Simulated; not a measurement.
# Pb4Al7NO16, a composed functional: a self-consistent calculation at fixed positions

Program: an electronic-structure code (development build), plane waves with its own PAW datasets. The cell is a crystal's, with a point defect. It was generated, and needn't be a real material.

## Input

Lengths are in Å, energies in eV and positions fractional. Keys for the starting density, mixing and convergence are left out.

```yaml
crystal:
  lattice:
    - [2.882351, -0.014216, 4.521647]
    - [-2.493448, 8.578754, 4.497622]
    - [-7.811537, 0.021728, 4.491]
  atoms:
    - { symbol: Pb, position: [0.079935, 0.752842, 0.145016] }
    - { symbol: Pb, position: [0.571196, 0.739133, 0.647632] }
    - { symbol: Pb, position: [0.414867, 0.242547, 0.36206] }
    - { symbol: Pb, position: [0.932766, 0.244538, 0.869295] }
    - { symbol: Al, position: [0.999612, 0.943174, 0.351001] }
    - { symbol: Al, position: [0.488559, 0.938682, 0.843323] }
    - { symbol: Al, position: [0.462146, 0.058935, 0.110984] }
    - { symbol: Al, position: [0.972772, 0.052163, 0.617901] }
    - { symbol: Al, position: [0.76478, 0.434155, 0.430868] }
    - { symbol: "N", position: [0.2963, 0.445312, 0.919856] }
    - { symbol: Al, position: [0.683623, 0.561845, 0.02533] }
    - { symbol: Al, position: [0.216028, 0.553154, 0.545485] }
    - { symbol: O, position: [0.662642, 0.94562, 0.040045] }
    - { symbol: O, position: [0.144764, 0.941134, 0.534246] }
    - { symbol: O, position: [0.838966, 0.553457, 0.2321] }
    - { symbol: O, position: [0.349012, 0.552673, 0.717517] }
    - { symbol: O, position: [0.174464, 0.991791, 0.180475] }
    - { symbol: O, position: [0.661289, 0.013335, 0.671124] }
    - { symbol: O, position: [0.417263, 0.510817, 0.424699] }
    - { symbol: O, position: [0.922626, 0.510611, 0.927351] }
    - { symbol: O, position: [0.681319, 0.061037, 0.287511] }
    - { symbol: O, position: [0.160525, 0.058511, 0.789476] }
    - { symbol: O, position: [0.478482, 0.438047, 0.092535] }
    - { symbol: O, position: [0.955244, 0.44452, 0.580969] }
    - { symbol: O, position: [0.818342, 0.254891, 0.466379] }
    - { symbol: O, position: [0.318812, 0.256347, 0.959158] }
    - { symbol: O, position: [0.989883, 0.750726, 0.397057] }
    - { symbol: O, position: [0.518138, 0.758449, 0.896262] }
kpoints:
  mp_grid: { grid: [4, 2, 3], shift: [0.5, 0.0, 0.5] }
magnetization:
  spin_polarized: false
scf:
  occupations: { method: fermi_dirac, width: 0.0133 }
  lower_state_search: "off"
hamiltonian:
  pseudopotentials: { kind: paw }
  xc: { exchange: r2scan, correlation: pbe }
basis:
  ecutwfc: 500
```

## Result

- Free energy: -60958.5943 eV per cell, -2177.0927 eV per atom (its zero depends on the PAW datasets)
- Energy extrapolated to zero smearing: -60958.5943 eV per cell
- Valence electrons: 178
- k-points at the start of the run: 12
- Spin: not polarised

Electrons near each atom are the smooth valence density's integral over a sphere (radii in Å: Pb 1.40, Al 1.40, N 1.02, O 0.95). The spheres may overlap, only waves up to 11 Å⁻¹ are summed, and the values aren't ionic charges.

| Atom | Electrons |
|---|---|
| Pb 1 | 11.80 |
| Pb 2 | 11.82 |
| Pb 3 | 11.77 |
| Pb 4 | 11.82 |
| Al 5 | 4.32 |
| Al 6 | 4.32 |
| Al 7 | 3.81 |
| Al 8 | 3.94 |
| Al 9 | 4.86 |
| N 10 | 4.24 |
| Al 11 | 4.17 |
| Al 12 | 4.30 |
| O 13 | 5.80 |
| O 14 | 5.87 |
| O 15 | 5.77 |
| O 16 | 5.75 |
| O 17 | 5.80 |
| O 18 | 5.80 |
| O 19 | 5.86 |
| O 20 | 5.67 |
| O 21 | 5.82 |
| O 22 | 5.83 |
| O 23 | 5.65 |
| O 24 | 5.82 |
| O 25 | 5.92 |
| O 26 | 5.71 |
| O 27 | 5.81 |
| O 28 | 5.96 |

Long-wave Fourier components of the smooth valence density, as the integral over the cell of the density times exp(-iG·r), in electrons:

| h k l | d, Å | Re | Im |
|---|---|---|---|
| 0 1 0 | 8.575 | -1.94 | -0.70 |
| 0 1 1 | 7.985 | -0.14 | -2.72 |
| 0 0 1 | 7.955 | 1.37 | 0.65 |
| 1 0 0 | 5.120 | -0.28 | -1.62 |
| 1 1 0 | 5.106 | 1.34 | 1.43 |
| 0 2 1 | 4.836 | 1.92 | 4.37 |
| 0 1 -1 | 4.816 | -1.57 | 1.11 |
| 1 0 -1 | 4.698 | 4.45 | -0.98 |
| 1 1 1 | 4.513 | 23.0 | -8.15 |
| 0 1 2 | 4.500 | 21.2 | -14.9 |
| 0 2 0 | 4.287 | 2.02 | -0.95 |
| 1 -1 -1 | 4.132 | 44.4 | 2.47 |
| 1 1 -1 | 4.109 | -41.0 | 0.94 |
| 1 0 1 | 3.997 | 1.53 | -8.55 |

This state isn't known to be the ground state.
